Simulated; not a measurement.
# LaH2, r2SCAN +U: a self-consistent calculation at fixed positions

Program: an electronic-structure code (development build), plane waves with its own PAW datasets. The cell is a known structure type with other elements put in, at an estimated volume. It was generated, and needn't be a real material.

## Input

Lengths are in Å, energies in eV and positions fractional. Keys for the starting density, mixing and convergence are left out.

```yaml
crystal:
  lattice:
    - [0.0, 2.694232, 2.694232]
    - [2.694232, 0.0, 2.694232]
    - [2.694232, 2.694232, 0.0]
  atoms:
    - { symbol: La, position: [0.0, 0.0, 0.0] }
    - { symbol: H, position: [0.25, 0.25, 0.25] }
    - { symbol: H, position: [0.75, 0.75, 0.75] }
kpoints:
  mp_grid: { grid: [6, 6, 6], shift: [0.0, 0.0, 0.0] }
magnetization:
  spin_polarized: false
scf:
  occupations: { method: gaussian, width: 0.0453 }
  lower_state_search: "off"
hamiltonian:
  pseudopotentials: { kind: paw }
  xc: r2scan
  hubbard:
    projectors: all-electron-ortho-atomic
    sites: [{ species: La, l: d, u_eff: 5.63 }]
basis:
  ecutwfc: 500
```

## Result

- Free energy: -6293.9384 eV per cell, -2097.9795 eV per atom (its zero depends on the PAW datasets)
- Energy extrapolated to zero smearing: -6293.9377 eV per cell
- Valence electrons: 13
- k-points at the start of the run: 16
- Spin: not polarised

Electrons near each atom are the smooth valence density's integral over a sphere (radii in Å: La 1.40, H 0.66). The spheres may overlap, only waves up to 11 Å⁻¹ are summed, and the values aren't ionic charges.

| Atom | Electrons |
|---|---|
| La 1 | 8.22 |
| H 2 | 0.76 |
| H 3 | 0.76 |

Eigenvalues of the Hubbard occupation matrices (for one spin):

- La 1 5d: 0.18 0.18 0.18 0.21 0.21

Long-wave Fourier components of the smooth valence density, as its integral over the cell times exp(-iG·r), in electrons:

| h k l | d, Å | Re | Im |
|---|---|---|---|
| 0 0 1 | 3.111 | 4.22 | 0.00 |
| 0 1 0 | 3.111 | 4.22 | 0.00 |
| 1 0 0 | 3.111 | 4.22 | 0.00 |
| 1 1 1 | 3.111 | 4.22 | 0.00 |
| 0 1 1 | 2.694 | 1.80 | 0.00 |
| 1 0 1 | 2.694 | 1.80 | 0.00 |
| 1 1 0 | 2.694 | 1.80 | 0.00 |
| 0 1 -1 | 1.905 | 2.22 | 0.00 |
| 1 0 -1 | 1.905 | 2.22 | 0.00 |
| 1 1 2 | 1.905 | 2.22 | 0.00 |
| 1 2 1 | 1.905 | 2.22 | 0.00 |
| 1 -1 0 | 1.905 | 2.22 | 0.00 |
| 2 1 1 | 1.905 | 2.22 | 0.00 |
| 0 1 2 | 1.625 | 0.42 | 0.00 |

This state isn't known to be the ground state.
